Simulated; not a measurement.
# Sn4P3, PBE: a self-consistent calculation at fixed positions

Program: an electronic-structure code (development build), plane waves with its own PAW datasets. The cell is a crystal's, with a point defect. It was generated, and needn't be a real material.

## Input

Lengths are in Å, energies in eV and positions fractional. Keys for the starting density, mixing and convergence are left out.

```yaml
crystal:
  lattice:
    - [0.650453, -3.968091, 0.011551]
    - [0.007759, 2.052331, -3.468078]
    - [12.066394, 0.067158, 0.012551]
  atoms:
    - { symbol: Sn, position: [0.913556, 0.946312, 0.002253] }
    - { symbol: P, position: [0.702977, 0.827467, 0.430804] }
    - { symbol: Sn, position: [0.31812, 0.117607, 0.58285] }
    - { symbol: Sn, position: [0.457186, 0.680037, 0.873425] }
    - { symbol: Sn, position: [0.493161, 0.19892, 0.147998] }
    - { symbol: P, position: [0.018959, 0.500982, 0.306715] }
    - { symbol: P, position: [0.872478, 0.338604, 0.699465] }
kpoints:
  mp_grid: { grid: [5, 5, 2], shift: [0.0, 0.5, 0.0] }
magnetization:
  spin_polarized: false
scf:
  occupations: { method: fermi_dirac }
hamiltonian:
  pseudopotentials: { kind: paw }
  xc: pbe
total_charge: -2
basis:
  ecutwfc: 420
```

## Result

- Free energy: -26341.7651 eV per cell, -3763.1093 eV per atom (its zero depends on the PAW datasets)
- Energy extrapolated to zero smearing: -26341.6974 eV per cell
- Valence electrons: 73
- k-points at the start of the run: 26
- Spin: not polarised

Electrons near each atom are the smooth valence density's integral over a sphere (radii in Å: Sn 1.40, P 1.39). The spheres may overlap, only waves up to 11 Å⁻¹ are summed, and the values aren't ionic charges.

| Atom | Electrons |
|---|---|
| Sn 1 | 12.72 |
| P 2 | 4.33 |
| Sn 3 | 12.33 |
| Sn 4 | 12.51 |
| Sn 5 | 12.37 |
| P 6 | 4.30 |
| P 7 | 4.52 |

Long-wave Fourier components of the smooth valence density, as its integral over the cell times exp(-iG·r), in electrons:

| h k l | d, Å | Re | Im |
|---|---|---|---|
| 0 0 1 | 11.862 | 11.8 | 3.38 |
| 0 0 2 | 5.931 | 10.7 | -6.88 |
| 0 0 3 | 3.954 | -2.73 | 9.92 |
| 1 -1 0 | 3.478 | 7.84 | -4.17 |
| 0 1 0 | 3.462 | 11.9 | -3.42 |
| 1 0 1 | 3.452 | 3.47 | 6.32 |
| 1 -1 1 | 3.421 | -2.50 | 12.2 |
| 0 1 1 | 3.414 | -4.95 | 6.31 |
| 1 0 0 | 3.413 | -10.5 | -2.79 |
| 1 -1 -1 | 3.260 | 14.2 | 4.92 |
| 0 1 -1 | 3.240 | 8.69 | 8.70 |
| 1 0 2 | 3.224 | 0.08 | 3.70 |
| 1 0 -1 | 3.131 | -5.37 | 8.35 |
| 0 1 2 | 3.125 | -9.07 | -7.21 |

This state isn't known to be the ground state.
